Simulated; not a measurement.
# YCs3Sb6, PBE: a self-consistent calculation at fixed positions

Program: an electronic-structure code (development build), plane waves with its own PAW datasets. The cell is disordered. It was generated, and needn't be a real material.

## Input

Lengths are in Å, energies in eV and positions fractional. Keys for the starting density, mixing and convergence are left out.

```yaml
crystal:
  lattice:
    - [7.175999, 0.638812, -1.160763]
    - [0.064836, 7.042551, 1.129911]
    - [-0.882088, 0.196043, 7.437149]
  atoms:
    - { symbol: "Y", position: [0.367228, 0.997877, 0.417966] }
    - { symbol: Cs, position: [0.351014, 0.459161, 0.580848] }
    - { symbol: Sb, position: [0.764847, 0.140245, 0.264145] }
    - { symbol: Sb, position: [0.891785, 0.094978, 0.661198] }
    - { symbol: Sb, position: [0.725711, 0.464432, 0.975264] }
    - { symbol: Sb, position: [0.676751, 0.970596, 0.913904] }
    - { symbol: Sb, position: [0.3918, 0.183226, 0.015619] }
    - { symbol: Sb, position: [0.017614, 0.142574, 0.039181] }
    - { symbol: Cs, position: [0.808512, 0.667659, 0.474768] }
    - { symbol: Cs, position: [0.323078, 0.706182, 0.03215] }
kpoints:
  mp_grid: { grid: [3, 3, 3], shift: [0.0, 0.0, 0.5] }
magnetization:
  spin_polarized: false
scf:
  occupations: { method: fermi_dirac }
  lower_state_search: "off"
hamiltonian:
  pseudopotentials: { kind: paw }
  xc: pbe
basis:
  ecutwfc: 420
```

## Result

- Free energy: -59764.8029 eV per cell, -5976.4803 eV per atom (its zero depends on the PAW datasets)
- Energy extrapolated to zero smearing: -59764.6692 eV per cell
- Valence electrons: 128
- k-points at the start of the run: 14
- Spin: not polarised

Electrons near each atom are the smooth valence density's integral over a sphere (radii in Å: Y 1.40, Cs 1.40, Sb 1.40). The spheres may overlap, only waves up to 11 Å⁻¹ are summed, and the values aren't ionic charges.

| Atom | Electrons |
|---|---|
| Y 1 | 8.80 |
| Cs 2 | 6.72 |
| Sb 3 | 13.24 |
| Sb 4 | 13.15 |
| Sb 5 | 13.12 |
| Sb 6 | 13.17 |
| Sb 7 | 13.27 |
| Sb 8 | 13.25 |
| Cs 9 | 6.71 |
| Cs 10 | 6.73 |

Long-wave Fourier components of the smooth valence density, as its integral over the cell times exp(-iG·r), in electrons:

| h k l | d, Å | Re | Im |
|---|---|---|---|
| 0 0 1 | 7.051 | 28.6 | -1.19 |
| 1 0 0 | 6.967 | -4.46 | 24.8 |
| 0 1 0 | 6.958 | 30.5 | -29.7 |
| 1 0 -1 | 5.880 | -2.48 | 2.86 |
| 0 1 1 | 5.570 | -0.80 | -18.6 |
| 1 1 0 | 5.267 | 11.9 | -1.16 |
| 1 -1 -1 | 4.650 | 8.73 | -14.4 |
| 1 -1 0 | 4.639 | 0.96 | 13.1 |
| 0 1 -1 | 4.503 | 8.34 | -11.3 |
| 1 0 1 | 4.364 | -9.62 | 8.38 |
| 1 1 -1 | 4.348 | 4.17 | -7.54 |
| 1 1 1 | 4.102 | -5.16 | -7.07 |
| 1 0 -2 | 3.593 | -0.23 | 5.14 |
| 2 0 -1 | 3.559 | -2.08 | -21.0 |

This state isn't known to be the ground state.
